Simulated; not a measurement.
# Cr2F6, r2SCAN: a self-consistent calculation at fixed positions

Program: an electronic-structure code (development build), plane waves with its own PAW datasets. The cell matches entry 2102654 of the Crystallography Open Database, at 1.007 times its volume per atom.

## Input

Lengths are in Å, energies in eV and positions fractional. Keys for the starting density, mixing and convergence are left out.

```yaml
crystal:
  lattice:
    - [2.43558473, 1.40618642, 4.42174436]
    - [-2.43558473, 1.40618642, 4.42174436]
    - [0.0, -2.81237284, 4.42174436]
  atoms:
    - { symbol: Cr, position: [0.0, 0.0, 0.0] }
    - { symbol: Cr, position: [0.5, 0.5, 0.5] }
    - { symbol: F, position: [0.8838, 0.6162, 0.25] }
    - { symbol: F, position: [0.25, 0.8838, 0.6162] }
    - { symbol: F, position: [0.6162, 0.25, 0.8838] }
    - { symbol: F, position: [0.1162, 0.3838, 0.75] }
    - { symbol: F, position: [0.75, 0.1162, 0.3838] }
    - { symbol: F, position: [0.3838, 0.75, 0.1162] }
kpoints:
  mp_grid: { grid: [5, 5, 5], shift: [0.5, 0.5, 0.5] }
magnetization:
  spin_polarized: true
scf:
  occupations: { method: cold, width: 0.123 }
hamiltonian:
  pseudopotentials: { kind: paw }
  xc: r2scan
basis:
  ecutwfc: 500
```

## Result

- Free energy: -11631.3958 eV per cell, -1453.9245 eV per atom (its zero depends on the PAW datasets)
- Energy extrapolated to zero smearing: -11631.3958 eV per cell
- Valence electrons: 70
- k-points at the start of the run: 63 (the crystal's symmetry wasn't imposed)
- Spin: collinear
- Total spin moment of the cell: about 0.0 μB

Electrons near each atom are the smooth valence density's integral over a sphere (radii in Å: Cr 1.40, F 0.96). The spheres may overlap, only waves up to 11 Å⁻¹ are summed, and the values aren't ionic charges. The spin moments are the program's own, from other spheres that don't overlap.

| Atom | Electrons | Spin moment, μB |
|---|---|---|
| Cr 1 | 14.26 | -2.37 |
| Cr 2 | 14.26 | 2.37 |
| F 3 | 6.79 | 0.00 |
| F 4 | 6.79 | 0.00 |
| F 5 | 6.79 | 0.00 |
| F 6 | 6.79 | 0.00 |
| F 7 | 6.79 | 0.00 |
| F 8 | 6.79 | 0.00 |

Long-wave Fourier components of the smooth valence density, as its integral over the cell times exp(-iG·r), in electrons:

| h k l | d, Å | Re | Im |
|---|---|---|---|
| 1 1 0 | 3.560 | 24.0 | 0.00 |
| 0 1 1 | 3.560 | 24.0 | 0.00 |
| 1 0 1 | 3.560 | 24.0 | 0.00 |
| 1 1 2 | 2.607 | 13.3 | 0.00 |
| 1 2 1 | 2.607 | 13.3 | 0.00 |
| 2 1 1 | 2.607 | 13.3 | 0.00 |
| 0 1 -1 | 2.436 | 2.07 | 0.00 |
| 1 0 -1 | 2.436 | 2.07 | 0.00 |
| 1 -1 0 | 2.436 | 2.07 | 0.00 |
| 2 2 2 | 2.211 | -11.9 | 0.00 |
| 1 2 0 | 2.133 | 21.3 | 0.00 |
| 2 1 0 | 2.133 | -21.3 | 0.00 |
| 0 1 2 | 2.133 | 21.3 | 0.00 |
| 1 0 2 | 2.133 | -21.3 | 0.00 |

This state isn't known to be the ground state.
